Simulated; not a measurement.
# S8Sm4Cu2Cs2, PBE: a self-consistent calculation at fixed positions

Program: an electronic-structure code (development build), plane waves with its own PAW datasets. The cell is a known structure type with other elements put in, then strained and with its atoms displaced. It was generated, and needn't be a real material.

## Input

Lengths are in Å, energies in eV and positions fractional. Keys for the starting density, mixing and convergence are left out.

```yaml
crystal:
  lattice:
    - [4.046041, -0.016994, 0.002673]
    - [2.052533, -7.013757, -0.023014]
    - [-0.009224, -0.048389, -13.931838]
  atoms:
    - { symbol: S, position: [0.254303, 0.479777, 0.39423] }
    - { symbol: S, position: [0.743605, 0.523449, 0.890009] }
    - { symbol: S, position: [0.754624, 0.519075, 0.608729] }
    - { symbol: S, position: [0.261666, 0.48344, 0.105975] }
    - { symbol: Sm, position: [0.355004, 0.265209, 0.937246] }
    - { symbol: Sm, position: [0.626764, 0.731735, 0.438236] }
    - { symbol: Sm, position: [0.650123, 0.731917, 0.059318] }
    - { symbol: Sm, position: [0.365814, 0.262035, 0.558278] }
    - { symbol: Cu, position: [0.838441, 0.334487, 0.750702] }
    - { symbol: Cu, position: [0.157665, 0.659566, 0.251473] }
    - { symbol: S, position: [0.425218, 0.163172, 0.747474] }
    - { symbol: S, position: [0.587715, 0.851561, 0.252978] }
    - { symbol: Cs, position: [0.103819, 0.788393, 0.749035] }
    - { symbol: Cs, position: [0.88823, 0.210227, 0.250469] }
    - { symbol: S, position: [0.97961, 0.008371, 0.003072] }
    - { symbol: S, position: [0.996051, 0.001242, 0.497765] }
kpoints:
  mp_grid: { grid: [5, 3, 2], shift: [0.5, 0.0, 0.0] }
magnetization:
  spin_polarized: false
scf:
  occupations: { method: fermi_dirac }
  lower_state_search: "off"
hamiltonian:
  pseudopotentials: { kind: paw }
  xc: pbe
basis:
  ecutwfc: 420
```

## Result

- Free energy: -64793.9861 eV per cell, -4049.6241 eV per atom (its zero depends on the PAW datasets)
- Energy extrapolated to zero smearing: -64792.3996 eV per cell
- Valence electrons: 168
- k-points at the start of the run: 16
- Spin: not polarised

Electrons near each atom are the smooth valence density's integral over a sphere (radii in Å: S 1.32, Sm 1.40, Cu 1.40, Cs 1.40). The spheres may overlap, only waves up to 11 Å⁻¹ are summed, and the values aren't ionic charges.

| Atom | Electrons |
|---|---|
| S 1 | 5.43 |
| S 2 | 5.41 |
| S 3 | 5.40 |
| S 4 | 5.42 |
| Sm 5 | 13.68 |
| Sm 6 | 13.68 |
| Sm 7 | 13.66 |
| Sm 8 | 13.68 |
| Cu 9 | 18.66 |
| Cu 10 | 18.58 |
| S 11 | 5.44 |
| S 12 | 5.40 |
| Cs 13 | 6.74 |
| Cs 14 | 6.74 |
| S 15 | 5.33 |
| S 16 | 5.33 |

Long-wave Fourier components of the smooth valence density, as its integral over the cell times exp(-iG·r), in electrons:

| h k l | d, Å | Re | Im |
|---|---|---|---|
| 0 0 1 | 13.932 | -0.48 | 0.00 |
| 0 1 0 | 7.005 | -25.3 | -0.81 |
| 0 0 2 | 6.966 | -5.45 | 1.30 |
| 0 1 1 | 6.276 | 43.4 | 0.02 |
| 0 1 -1 | 6.241 | -43.9 | -0.09 |
| 0 1 2 | 4.957 | 11.4 | -0.29 |
| 0 1 -2 | 4.922 | 11.6 | 0.70 |
| 0 0 3 | 4.644 | 0.33 | -0.70 |
| 1 1 0 | 3.896 | -8.98 | 1.15 |
| 0 1 3 | 3.883 | 12.3 | 1.85 |
| 1 0 0 | 3.878 | -2.30 | 1.13 |
| 0 1 -3 | 3.858 | -11.9 | 1.42 |
| 1 1 1 | 3.752 | 16.9 | 0.94 |
| 1 1 -1 | 3.751 | -18.9 | 0.19 |

This state isn't known to be the ground state.
